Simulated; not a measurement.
# N6Sb2, a composed functional: a self-consistent calculation at fixed positions

Program: an electronic-structure code (development build), plane waves with its own PAW datasets. The cell is a known structure type with other elements put in, at an estimated volume. It was generated, and needn't be a real material.

## Input

Lengths are in Å, energies in eV and positions fractional. Keys for the starting density, mixing and convergence are left out.

```yaml
crystal:
  lattice:
    - [4.380594, 0.0, 0.0]
    - [0.0, 4.380594, 0.0]
    - [0.0, 0.0, 4.380594]
  atoms:
    - { symbol: "N", position: [0.25, 0.0, 0.5] }
    - { symbol: "N", position: [0.5, 0.75, 0.0] }
    - { symbol: "N", position: [0.75, 0.0, 0.5] }
    - { symbol: "N", position: [0.5, 0.25, 0.0] }
    - { symbol: "N", position: [0.0, 0.5, 0.75] }
    - { symbol: "N", position: [0.0, 0.5, 0.25] }
    - { symbol: Sb, position: [0.0, 0.0, 0.0] }
    - { symbol: Sb, position: [0.5, 0.5, 0.5] }
kpoints:
  mp_grid: { grid: [3, 3, 3], shift: [0, 0, 0] }
magnetization:
  spin_polarized: false
scf:
  occupations: { method: fermi_dirac }
hamiltonian:
  pseudopotentials: { kind: paw }
  xc:
    exchange: pbe
    correlation: pbe
    exx: { coeff: 0.248, omega: 0.101 }
basis:
  ecutwfc: 420
```

## Result

The hybrid ran on the mesh above. Its free energy and density were then corrected to a 4×4×4 mesh, by adding the change that a PBE run showed between the two meshes.

- Free energy: -15255.5373 eV per cell, -1906.9422 eV per atom (its zero depends on the PAW datasets)
- Valence electrons: 60
- k-points at the start of the run: 4
- Spin: not polarised

Electrons near each atom are the smooth valence density's integral over a sphere (radii in Å: N 1.02, Sb 1.40). The spheres may overlap, only waves up to 11 Å⁻¹ are summed, and the values aren't ionic charges.

| Atom | Electrons |
|---|---|
| N 1 | 4.49 |
| N 2 | 4.49 |
| N 3 | 4.49 |
| N 4 | 4.49 |
| N 5 | 4.49 |
| N 6 | 4.49 |
| Sb 7 | 12.82 |
| Sb 8 | 12.82 |

Long-wave Fourier components of the smooth valence density, as its integral over the cell times exp(-iG·r), in electrons:

| h k l | d, Å | Re | Im |
|---|---|---|---|
| 0 1 1 | 3.098 | 11.1 | 0.00 |
| 0 1 -1 | 3.098 | 11.1 | 0.00 |
| 1 0 1 | 3.098 | 11.1 | 0.00 |
| 1 0 -1 | 3.098 | 11.1 | 0.00 |
| 1 1 0 | 3.098 | 11.1 | 0.00 |
| 1 -1 0 | 3.098 | 11.1 | 0.00 |
| 0 0 2 | 2.190 | 17.0 | 0.00 |
| 0 2 0 | 2.190 | 17.0 | 0.00 |
| 2 0 0 | 2.190 | 17.0 | 0.00 |
| 0 1 2 | 1.959 | 7.61 | 0.00 |
| 0 1 -2 | 1.959 | 7.61 | 0.00 |
| 0 2 1 | 1.959 | -7.61 | 0.00 |
| 0 2 -1 | 1.959 | -7.61 | 0.00 |
| 1 0 2 | 1.959 | -7.61 | 0.00 |

This state isn't known to be the ground state.
